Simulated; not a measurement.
# CsCd4As3, r2SCAN: a self-consistent calculation at fixed positions

Program: an electronic-structure code (development build), plane waves with its own PAW datasets. The cell is a known structure type with other elements put in, then strained and with its atoms displaced. It was generated, and needn't be a real material.

## Input

Lengths are in Å, energies in eV and positions fractional. Keys for the starting density, mixing and convergence are left out.

```yaml
crystal:
  lattice:
    - [4.477694, -0.007749, -0.079634]
    - [-2.245558, 3.841372, 0.019584]
    - [-2.460229, 1.218749, 12.81379]
  atoms:
    - { symbol: Cs, position: [0.517566, 0.515091, 0.504099] }
    - { symbol: Cd, position: [0.096391, 0.880124, 0.272782] }
    - { symbol: Cd, position: [0.908236, 0.076056, 0.732868] }
    - { symbol: Cd, position: [0.345351, 0.773145, 0.907243] }
    - { symbol: Cd, position: [0.721697, 0.250992, 0.098156] }
    - { symbol: As, position: [0.262691, 0.770981, 0.689894] }
    - { symbol: As, position: [0.752232, 0.21689, 0.306498] }
    - { symbol: As, position: [0.003465, 0.999243, 0.994601] }
kpoints:
  mp_grid: { grid: [5, 5, 2], shift: [0.0, 0.0, 0.0] }
magnetization:
  spin_polarized: false
scf:
  occupations: { method: fermi_dirac }
  lower_state_search: "off"
hamiltonian:
  pseudopotentials: { kind: paw }
  xc: r2scan
basis:
  ecutwfc: 500
```

## Result

- Free energy: -53354.5965 eV per cell, -6669.3246 eV per atom (its zero depends on the PAW datasets)
- Energy extrapolated to zero smearing: -53354.5887 eV per cell
- Valence electrons: 134
- k-points at the start of the run: 26
- Spin: not polarised

Electrons near each atom are the smooth valence density's integral over a sphere (radii in Å: Cs 1.40, Cd 1.40, As 1.40). The spheres may overlap, only waves up to 11 Å⁻¹ are summed, and the values aren't ionic charges.

| Atom | Electrons |
|---|---|
| Cs 1 | 6.71 |
| Cd 2 | 18.80 |
| Cd 3 | 18.79 |
| Cd 4 | 18.68 |
| Cd 5 | 18.65 |
| As 6 | 14.18 |
| As 7 | 14.20 |
| As 8 | 14.08 |

Long-wave Fourier components of the smooth valence density, as its integral over the cell times exp(-iG·r), in electrons:

| h k l | d, Å | Re | Im |
|---|---|---|---|
| 0 0 1 | 12.774 | 23.1 | 0.15 |
| 0 0 2 | 6.387 | -21.9 | 0.90 |
| 0 0 3 | 4.258 | 33.5 | 2.09 |
| 1 -1 -1 | 3.863 | 20.9 | -2.69 |
| 1 0 0 | 3.827 | 20.6 | 2.34 |
| 0 1 0 | 3.822 | 38.1 | 3.91 |
| 1 0 -1 | 3.810 | -16.8 | 5.22 |
| 1 -1 0 | 3.777 | -24.9 | 3.83 |
| 0 1 1 | 3.755 | -7.94 | 1.96 |
| 1 -1 -2 | 3.622 | 15.3 | -0.77 |
| 0 1 -1 | 3.575 | 33.1 | -4.29 |
| 1 0 1 | 3.537 | 22.8 | -1.92 |
| 1 0 -2 | 3.498 | -34.2 | 2.77 |
| 1 -1 1 | 3.422 | -37.8 | 8.47 |

This state isn't known to be the ground state.
